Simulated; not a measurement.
# Be5Au, PBE: a self-consistent calculation at fixed positions

Program: an electronic-structure code (development build), plane waves with its own PAW datasets. The cell is strained, with displaced atoms. It was generated, and needn't be a real material.

## Input

Lengths are in Å, energies in eV and positions fractional. Keys for the starting density, mixing and convergence are left out.

```yaml
crystal:
  lattice:
    - [0.18108, 2.866754, 3.106399]
    - [3.162626, 0.102916, 3.184563]
    - [3.298395, 3.080687, -0.032852]
  atoms:
    - { symbol: Be, position: [0.608536, 0.617338, 0.670774] }
    - { symbol: Be, position: [0.165836, 0.644332, 0.62418] }
    - { symbol: Be, position: [0.574941, 0.621281, 0.141341] }
    - { symbol: Be, position: [0.596308, 0.144949, 0.646245] }
    - { symbol: Au, position: [0.997229, 0.992139, 0.055994] }
    - { symbol: Be, position: [0.19149, 0.252231, 0.329258] }
kpoints:
  mp_grid: { grid: [5, 5, 5], shift: [0.5, 0.0, 0.0] }
magnetization:
  spin_polarized: false
scf:
  occupations: { method: fermi_dirac }
  lower_state_search: "off"
hamiltonian:
  pseudopotentials: { kind: paw }
  xc: pbe
basis:
  ecutwfc: 420
```

## Result

- Free energy: -13612.4298 eV per cell, -2268.7383 eV per atom (its zero depends on the PAW datasets)
- Energy extrapolated to zero smearing: -13612.4134 eV per cell
- Valence electrons: 29
- k-points at the start of the run: 63
- Spin: not polarised

Electrons near each atom are the smooth valence density's integral over a sphere (radii in Å: Be 1.31, Au 1.40). The spheres may overlap, only waves up to 11 Å⁻¹ are summed, and the values aren't ionic charges.

| Atom | Electrons |
|---|---|
| Be 1 | 2.39 |
| Be 2 | 2.49 |
| Be 3 | 2.59 |
| Be 4 | 2.38 |
| Au 5 | 18.16 |
| Be 6 | 1.85 |

Long-wave Fourier components of the smooth valence density, as its integral over the cell times exp(-iG·r), in electrons:

| h k l | d, Å | Re | Im |
|---|---|---|---|
| 0 0 1 | 3.696 | 11.2 | -3.91 |
| 1 1 1 | 3.638 | 11.7 | -4.19 |
| 0 1 0 | 3.471 | 11.8 | 1.06 |
| 1 0 0 | 3.355 | 11.4 | 0.14 |
| 1 1 0 | 3.160 | 12.2 | 0.60 |
| 0 1 1 | 3.127 | 11.0 | -3.31 |
| 1 0 1 | 2.909 | 10.2 | -3.68 |
| 1 1 2 | 2.251 | 6.95 | -5.22 |
| 1 2 1 | 2.242 | 8.30 | -1.94 |
| 1 0 -1 | 2.204 | 7.75 | 3.20 |
| 0 1 -1 | 2.182 | 7.53 | 3.26 |
| 2 1 1 | 2.101 | 7.42 | -1.82 |
| 1 -1 0 | 2.026 | 7.23 | -0.17 |
| 1 2 2 | 1.936 | 5.50 | -3.64 |

This state isn't known to be the ground state.
